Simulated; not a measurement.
# Pd4Se8, r2SCAN: a self-consistent calculation at fixed positions

Program: an electronic-structure code (development build), plane waves with its own PAW datasets. The cell is a known structure type with other elements put in, at an estimated volume. It was generated, and needn't be a real material.

## Input

Lengths are in Å, energies in eV and positions fractional. Keys for the starting density, mixing and convergence are left out.

```yaml
crystal:
  lattice:
    - [5.91602465, 0.0, 0.0]
    - [0.0, 5.91602465, 0.0]
    - [0.0, 0.0, 5.91602465]
  atoms:
    - { symbol: Pd, position: [0.0, 0.0, 0.0] }
    - { symbol: Pd, position: [0.5, 0.0, 0.5] }
    - { symbol: Pd, position: [0.5, 0.5, 0.0] }
    - { symbol: Pd, position: [0.0, 0.5, 0.5] }
    - { symbol: Se, position: [0.384, 0.384, 0.384] }
    - { symbol: Se, position: [0.116, 0.616, 0.884] }
    - { symbol: Se, position: [0.884, 0.116, 0.616] }
    - { symbol: Se, position: [0.616, 0.884, 0.116] }
    - { symbol: Se, position: [0.616, 0.616, 0.616] }
    - { symbol: Se, position: [0.884, 0.384, 0.116] }
    - { symbol: Se, position: [0.116, 0.884, 0.384] }
    - { symbol: Se, position: [0.384, 0.116, 0.884] }
kpoints:
  mp_grid: { grid: [3, 3, 3], shift: [0.5, 0.5, 0.5] }
magnetization:
  spin_polarized: false
scf:
  occupations: { method: fermi_dirac }
  lower_state_search: "off"
hamiltonian:
  pseudopotentials: { kind: paw }
  xc: r2scan
basis:
  ecutwfc: 500
```

## Result

- Free energy: -71769.5966 eV per cell, -5980.7997 eV per atom (its zero depends on the PAW datasets)
- Energy extrapolated to zero smearing: -71769.5097 eV per cell
- Valence electrons: 200
- k-points at the start of the run: 4
- Spin: not polarised

Electrons near each atom are the smooth valence density's integral over a sphere (radii in Å: Pd 1.40, Se 1.40). The spheres may overlap, only waves up to 11 Å⁻¹ are summed, and the values aren't ionic charges.

| Atom | Electrons |
|---|---|
| Pd 1 | 17.70 |
| Pd 2 | 17.70 |
| Pd 3 | 17.70 |
| Pd 4 | 17.70 |
| Se 5 | 15.25 |
| Se 6 | 15.25 |
| Se 7 | 15.25 |
| Se 8 | 15.25 |
| Se 9 | 15.25 |
| Se 10 | 15.25 |
| Se 11 | 15.25 |
| Se 12 | 15.25 |

Long-wave Fourier components of the smooth valence density, as the integral over the cell of the density times exp(-iG·r), in electrons:

| h k l | d, Å | Re | Im |
|---|---|---|---|
| 1 1 1 | 3.416 | 12.3 | 0.00 |
| 1 1 -1 | 3.416 | 12.3 | 0.00 |
| 1 -1 1 | 3.416 | 12.3 | 0.00 |
| 1 -1 -1 | 3.416 | 12.3 | 0.00 |
| 0 0 2 | 2.958 | 55.8 | 0.00 |
| 0 2 0 | 2.958 | 55.8 | 0.00 |
| 2 0 0 | 2.958 | 55.8 | 0.00 |
| 0 2 1 | 2.646 | 52.6 | 0.00 |
| 0 2 -1 | 2.646 | -52.6 | 0.00 |
| 1 0 2 | 2.646 | 52.6 | 0.00 |
| 1 0 -2 | 2.646 | -52.6 | 0.00 |
| 2 1 0 | 2.646 | 52.6 | 0.00 |
| 2 -1 0 | 2.646 | -52.6 | 0.00 |
| 1 1 2 | 2.415 | -36.6 | 0.00 |

This state isn't known to be the ground state.
